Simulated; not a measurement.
# Pb2O6Rb4, PBE with spin-orbit coupling: a self-consistent calculation at fixed positions

Program: an electronic-structure code (development build), plane waves with its own PAW datasets. The cell is strained, with displaced atoms. It was generated, and needn't be a real material.

## Input

Lengths are in Å, energies in eV and positions fractional. Keys for the starting density, mixing and convergence are left out.

```yaml
crystal:
  lattice:
    - [5.405539, 3.742453, 0.003623]
    - [5.410024, -3.748939, 0.020236]
    - [-0.013233, 0.013325, -6.020212]
  atoms:
    - { symbol: Pb, position: [0.093493, 0.904673, 0.748859] }
    - { symbol: Pb, position: [0.89568, 0.108492, 0.259935] }
    - { symbol: O, position: [0.11821, 0.132686, 0.000495] }
    - { symbol: O, position: [0.886235, 0.864723, 0.493075] }
    - { symbol: O, position: [0.861573, 0.857665, 0.000813] }
    - { symbol: O, position: [0.114276, 0.124864, 0.496041] }
    - { symbol: O, position: [0.380734, 0.617572, 0.826659] }
    - { symbol: O, position: [0.620032, 0.384151, 0.305851] }
    - { symbol: Rb, position: [0.485851, 0.196896, 0.750762] }
    - { symbol: Rb, position: [0.519983, 0.806601, 0.243473] }
    - { symbol: Rb, position: [0.804, 0.527008, 0.753444] }
    - { symbol: Rb, position: [0.198664, 0.467687, 0.248489] }
kpoints:
  mp_grid: { grid: [3, 3, 3], shift: [0.5, 0.5, 0.5] }
magnetization:
  noncollinear: true
  spin_orbit: true
scf:
  occupations: { method: gaussian, width: 0.0264 }
hamiltonian:
  pseudopotentials: { kind: paw_fr }
  xc: pbe
basis:
  ecutwfc: 420
```

## Result

- Free energy: -40364.5863 eV per cell, -3363.7155 eV per atom (its zero depends on the PAW datasets)
- Energy extrapolated to zero smearing: -40364.5863 eV per cell
- Valence electrons: 100
- k-points at the start of the run: 14
- Spin: spinor wavefunctions, with every site's spin moment under 0.01 μB

Electrons near each atom are the smooth valence density's integral over a sphere (radii in Å: Pb 1.40, O 0.95, Rb 1.40). The spheres may overlap, only waves up to 11 Å⁻¹ are summed, and the values aren't ionic charges.

| Atom | Electrons |
|---|---|
| Pb 1 | 12.19 |
| Pb 2 | 12.29 |
| O 3 | 5.59 |
| O 4 | 5.61 |
| O 5 | 5.54 |
| O 6 | 5.66 |
| O 7 | 5.51 |
| O 8 | 5.55 |
| Rb 9 | 7.48 |
| Rb 10 | 7.49 |
| Rb 11 | 7.50 |
| Rb 12 | 7.49 |

Long-wave Fourier components of the smooth valence density, as its integral over the cell times exp(-iG·r), in electrons:

| h k l | d, Å | Re | Im |
|---|---|---|---|
| 0 1 0 | 6.162 | 16.0 | -0.46 |
| 1 0 0 | 6.155 | 17.4 | 1.39 |
| 0 0 1 | 6.020 | 0.51 | -0.72 |
| 1 1 0 | 5.408 | 20.1 | -0.20 |
| 0 1 -1 | 4.319 | 7.91 | 3.24 |
| 1 0 1 | 4.306 | 6.44 | -2.42 |
| 1 0 -1 | 4.301 | -10.2 | -3.13 |
| 0 1 1 | 4.293 | -10.7 | 3.82 |
| 1 1 -1 | 4.032 | -0.90 | -0.37 |
| 1 1 1 | 4.014 | -2.38 | -0.12 |
| 1 -1 0 | 3.746 | 22.7 | 0.49 |
| 1 2 0 | 3.250 | 3.21 | -2.01 |
| 2 1 0 | 3.247 | 3.74 | -1.15 |
| 1 -1 1 | 3.187 | 23.6 | 4.66 |

This state isn't known to be the ground state.
